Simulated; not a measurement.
# Ga3Mg3Ce3, PBE: a self-consistent calculation at fixed positions

Program: an electronic-structure code (development build), plane waves with its own PAW datasets. The cell is strained, with displaced atoms. It was generated, and needn't be a real material.

## Input

Lengths are in Å, energies in eV and positions fractional. Keys for the starting density, mixing and convergence are left out.

```yaml
crystal:
  lattice:
    - [3.819701, 6.547529, -0.018039]
    - [-4.036627, 6.672772, -0.130643]
    - [0.068038, -0.051868, 4.618856]
  atoms:
    - { symbol: Ga, position: [0.022189, 0.96669, 0.994946] }
    - { symbol: Ga, position: [0.350664, 0.330599, 0.500838] }
    - { symbol: Ga, position: [0.660785, 0.678623, 0.48491] }
    - { symbol: Mg, position: [0.77088, 0.243822, 0.490097] }
    - { symbol: Mg, position: [0.258651, 0.993063, 0.477374] }
    - { symbol: Mg, position: [0.988375, 0.772439, 0.483745] }
    - { symbol: Ce, position: [0.428355, 0.584373, 0.997902] }
    - { symbol: Ce, position: [0.583193, 0.003254, 0.02978] }
    - { symbol: Ce, position: [0.992424, 0.417706, 0.996566] }
kpoints:
  mp_grid: { grid: [3, 3, 4], shift: [0.0, 0.5, 0.5] }
magnetization:
  spin_polarized: false
scf:
  occupations: { method: gaussian, width: 0.0137 }
  lower_state_search: "off"
hamiltonian:
  pseudopotentials: { kind: paw }
  xc: pbe
basis:
  ecutwfc: 420
```

## Result

- Free energy: -36849.6824 eV per cell, -4094.4092 eV per atom (its zero depends on the PAW datasets)
- Energy extrapolated to zero smearing: -36849.6804 eV per cell
- Valence electrons: 105
- k-points at the start of the run: 18
- Spin: not polarised

Electrons near each atom are the smooth valence density's integral over a sphere (radii in Å: Ga 1.40, Mg 1.40, Ce 1.40). The spheres may overlap, only waves up to 11 Å⁻¹ are summed, and the values aren't ionic charges.

| Atom | Electrons |
|---|---|
| Ga 1 | 11.97 |
| Ga 2 | 11.94 |
| Ga 3 | 12.01 |
| Mg 4 | 8.89 |
| Mg 5 | 8.90 |
| Mg 6 | 8.90 |
| Ce 7 | 9.28 |
| Ce 8 | 9.27 |
| Ce 9 | 9.22 |

Long-wave Fourier components of the smooth valence density, as its integral over the cell times exp(-iG·r), in electrons:

| h k l | d, Å | Re | Im |
|---|---|---|---|
| 0 1 0 | 6.846 | 4.35 | 3.05 |
| 1 0 0 | 6.657 | 0.74 | 0.51 |
| 1 1 0 | 6.606 | 3.34 | -0.22 |
| 0 0 1 | 4.617 | -13.0 | -4.40 |
| 1 -1 0 | 3.925 | 15.6 | -6.33 |
| 1 2 0 | 3.894 | 15.0 | -0.22 |
| 0 1 -1 | 3.893 | 4.27 | 3.58 |
| 1 1 -1 | 3.824 | 7.95 | -1.23 |
| 1 0 1 | 3.817 | 9.42 | -0.60 |
| 2 1 0 | 3.790 | 16.5 | 1.68 |
| 1 0 -1 | 3.770 | 7.48 | -2.82 |
| 0 1 1 | 3.765 | 6.71 | -0.29 |
| 1 1 1 | 3.746 | 6.77 | 1.34 |
| 0 2 0 | 3.423 | 1.38 | 6.49 |

This state isn't known to be the ground state.
